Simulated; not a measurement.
# Ge2Cl6Rb2, PBE: a self-consistent calculation at fixed positions

Program: an electronic-structure code (development build), plane waves with its own PAW datasets. The cell is strained, with displaced atoms. It was generated, and needn't be a real material.

## Input

Lengths are in Å, energies in eV and positions fractional. Keys for the starting density, mixing and convergence are left out.

```yaml
crystal:
  lattice:
    - [7.896242, 0.006488, 0.026142]
    - [0.005638, 6.824196, -0.028137]
    - [-1.594791, -0.023887, 5.537427]
  atoms:
    - { symbol: Ge, position: [0.105408, 0.266457, 0.059669] }
    - { symbol: Ge, position: [0.884279, 0.740664, 0.910599] }
    - { symbol: Cl, position: [0.111614, 0.24063, 0.682985] }
    - { symbol: Cl, position: [0.87646, 0.753521, 0.322273] }
    - { symbol: Cl, position: [0.313776, 0.006854, 0.165297] }
    - { symbol: Cl, position: [0.669936, 0.506101, 0.802897] }
    - { symbol: Cl, position: [0.686585, 0.989616, 0.812271] }
    - { symbol: Cl, position: [0.328081, 0.483134, 0.183637] }
    - { symbol: Rb, position: [0.706013, 0.255706, 0.32893] }
    - { symbol: Rb, position: [0.291452, 0.752304, 0.682731] }
kpoints:
  mp_grid: { grid: [3, 3, 3], shift: [0.5, 0.0, 0.0] }
magnetization:
  spin_polarized: false
scf:
  occupations: { method: fermi_dirac }
  lower_state_search: "off"
hamiltonian:
  pseudopotentials: { kind: paw }
  xc: pbe
basis:
  ecutwfc: 420
```

## Result

- Free energy: -21614.6309 eV per cell, -2161.4631 eV per atom (its zero depends on the PAW datasets)
- Energy extrapolated to zero smearing: -21614.6309 eV per cell
- Valence electrons: 88
- k-points at the start of the run: 14
- Spin: not polarised

Electrons near each atom are the smooth valence density's integral over a sphere (radii in Å: Ge 1.40, Cl 1.28, Rb 1.40). The spheres may overlap, only waves up to 11 Å⁻¹ are summed, and the values aren't ionic charges.

| Atom | Electrons |
|---|---|
| Ge 1 | 12.93 |
| Ge 2 | 12.80 |
| Cl 3 | 6.28 |
| Cl 4 | 6.21 |
| Cl 5 | 6.23 |
| Cl 6 | 6.25 |
| Cl 7 | 6.25 |
| Cl 8 | 6.26 |
| Rb 9 | 7.45 |
| Rb 10 | 7.45 |

Long-wave Fourier components of the smooth valence density, as its integral over the cell times exp(-iG·r), in electrons:

| h k l | d, Å | Re | Im |
|---|---|---|---|
| 1 0 0 | 7.595 | 14.1 | 0.92 |
| 0 1 0 | 6.824 | -1.66 | -0.20 |
| 0 0 1 | 5.543 | 20.0 | 2.76 |
| 1 0 -1 | 5.207 | 17.5 | -3.21 |
| 1 -1 0 | 5.078 | 11.0 | 0.33 |
| 1 1 0 | 5.074 | -11.3 | -0.67 |
| 0 1 -1 | 4.320 | 11.7 | -1.47 |
| 0 1 1 | 4.285 | -13.6 | -0.22 |
| 1 1 -1 | 4.154 | -19.2 | -0.31 |
| 1 -1 -1 | 4.125 | 15.2 | 0.39 |
| 1 0 1 | 3.988 | 3.37 | -0.34 |
| 2 0 0 | 3.797 | -15.8 | 0.16 |
| 2 0 -1 | 3.630 | -3.84 | 0.19 |
| 1 -1 1 | 3.452 | 11.6 | 2.29 |

This state isn't known to be the ground state.
